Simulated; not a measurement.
# SbMo3, PBEsol with spin-orbit coupling: a self-consistent calculation at fixed positions

Program: an electronic-structure code (development build), plane waves with its own PAW datasets. The cell is a known structure type with other elements put in, at an estimated volume. It was generated, and needn't be a real material.

## Input

Lengths are in Å, energies in eV and positions fractional. Keys for the starting density, mixing and convergence are left out.

```yaml
crystal:
  lattice:
    - [2.84594839, 0.0, 0.0]
    - [0.0, 4.56789853, 0.0]
    - [0.0, 0.0, 4.93310395]
  atoms:
    - { symbol: Sb, position: [0.0, 0.0, 0.97512] }
    - { symbol: Mo, position: [0.5, 0.0, 0.5], spin: 2, spin_axis: [0.0, 0.0, 1.0] }
    - { symbol: Mo, position: [0.0, 0.5, 0.64808], spin: 2, spin_axis: [0.0, 0.0, 1.0] }
    - { symbol: Mo, position: [0.5, 0.5, 0.16016], spin: 2, spin_axis: [0.0, 0.0, 1.0] }
kpoints:
  mp_grid: { grid: [6, 4, 4], shift: [0.5, 0.0, 0.5] }
magnetization:
  noncollinear: true
  spin_orbit: true
scf:
  occupations: { method: fermi_dirac }
hamiltonian:
  pseudopotentials: { kind: paw_fr }
  xc: pbesol
basis:
  ecutwfc: 420
```

## Result

- Free energy: -21104.5758 eV per cell, -5276.1440 eV per atom (its zero depends on the PAW datasets)
- Energy extrapolated to zero smearing: -21104.5118 eV per cell
- Valence electrons: 57
- k-points at the start of the run: 24
- Spin: spinor wavefunctions, with every site's spin moment under 0.01 μB

Electrons near each atom are the smooth valence density's integral over a sphere (radii in Å: Sb 1.40, Mo 1.40). The spheres may overlap, only waves up to 11 Å⁻¹ are summed, and the values aren't ionic charges.

| Atom | Electrons |
|---|---|
| Sb 1 | 13.58 |
| Mo 2 | 12.93 |
| Mo 3 | 12.89 |
| Mo 4 | 12.85 |

Long-wave Fourier components of the smooth valence density, as its integral over the cell times exp(-iG·r), in electrons:

| h k l | d, Å | Re | Im |
|---|---|---|---|
| 0 0 1 | 4.933 | 0.00 | 1.39 |
| 0 1 0 | 4.568 | 0.88 | 0.00 |
| 0 1 1 | 3.352 | 1.47 | 1.89 |
| 0 1 -1 | 3.352 | 1.47 | -1.89 |
| 1 0 0 | 2.846 | 1.13 | 0.00 |
| 0 0 2 | 2.467 | 8.82 | -9.00 |
| 1 0 1 | 2.465 | 6.54 | 11.1 |
| 1 0 -1 | 2.465 | 6.54 | -11.1 |
| 1 1 0 | 2.416 | 1.39 | 0.00 |
| 1 -1 0 | 2.416 | 1.39 | 0.00 |
| 0 2 0 | 2.284 | 23.0 | 0.00 |
| 0 1 2 | 2.170 | 14.7 | 11.2 |
| 0 1 -2 | 2.170 | 14.7 | -11.2 |
| 1 1 1 | 2.169 | 17.0 | -7.16 |

This state isn't known to be the ground state.
